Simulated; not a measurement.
# AgCd2, r2SCAN: a self-consistent calculation at fixed positions

Program: an electronic-structure code (development build), plane waves with its own PAW datasets. The cell is a crystal's, with a point defect. It was generated, and needn't be a real material.

## Input

Lengths are in Å, energies in eV and positions fractional. Keys for the starting density, mixing and convergence are left out.

```yaml
crystal:
  lattice:
    - [-0.048632, 3.331688, 3.341023]
    - [3.307798, -0.000169, 3.292559]
    - [3.314975, 3.290401, -0.007345]
  atoms:
    - { symbol: Ag, position: [0.0136, 0.033409, 0.997735] }
    - { symbol: Cd, position: [0.380618, 0.181805, 0.19852] }
    - { symbol: Cd, position: [0.744557, 0.739312, 0.704297] }
kpoints:
  mp_grid: { grid: [5, 5, 5], shift: [0.5, 0.5, 0.0] }
magnetization:
  spin_polarized: false
scf:
  occupations: { method: fermi_dirac, width: 0.0795 }
  lower_state_search: "off"
hamiltonian:
  pseudopotentials: { kind: paw }
  xc: r2scan
basis:
  ecutwfc: 500
```

## Result

- Free energy: -24139.6584 eV per cell, -8046.5528 eV per atom (its zero depends on the PAW datasets)
- Energy extrapolated to zero smearing: -24139.6493 eV per cell
- Valence electrons: 59
- k-points at the start of the run: 63
- Spin: not polarised

Electrons near each atom are the smooth valence density's integral over a sphere (radii in Å: Ag 1.40, Cd 1.40). The spheres may overlap, only waves up to 11 Å⁻¹ are summed, and the values aren't ionic charges.

| Atom | Electrons |
|---|---|
| Ag 1 | 18.19 |
| Cd 2 | 18.78 |
| Cd 3 | 18.73 |

Long-wave Fourier components of the smooth valence density, as its integral over the cell times exp(-iG·r), in electrons:

| h k l | d, Å | Re | Im |
|---|---|---|---|
| 1 0 0 | 3.890 | 2.75 | 3.72 |
| 0 0 1 | 3.826 | 15.1 | 0.35 |
| 0 1 0 | 3.815 | 19.6 | -1.71 |
| 1 1 1 | 3.815 | 20.9 | -2.97 |
| 0 1 1 | 3.335 | -10.6 | -17.5 |
| 1 1 0 | 3.320 | -14.5 | 0.08 |
| 1 0 1 | 3.311 | -12.6 | 1.34 |
| 1 0 -1 | 2.373 | 25.6 | -13.9 |
| 1 -1 0 | 2.364 | 24.7 | -9.60 |
| 2 1 1 | 2.359 | 26.5 | -7.67 |
| 1 1 2 | 2.335 | 28.9 | 6.97 |
| 1 2 1 | 2.334 | 29.0 | 3.94 |
| 0 1 -1 | 2.330 | 31.4 | -3.47 |
| 1 -1 -1 | 2.027 | 14.9 | -7.99 |

This state isn't known to be the ground state.
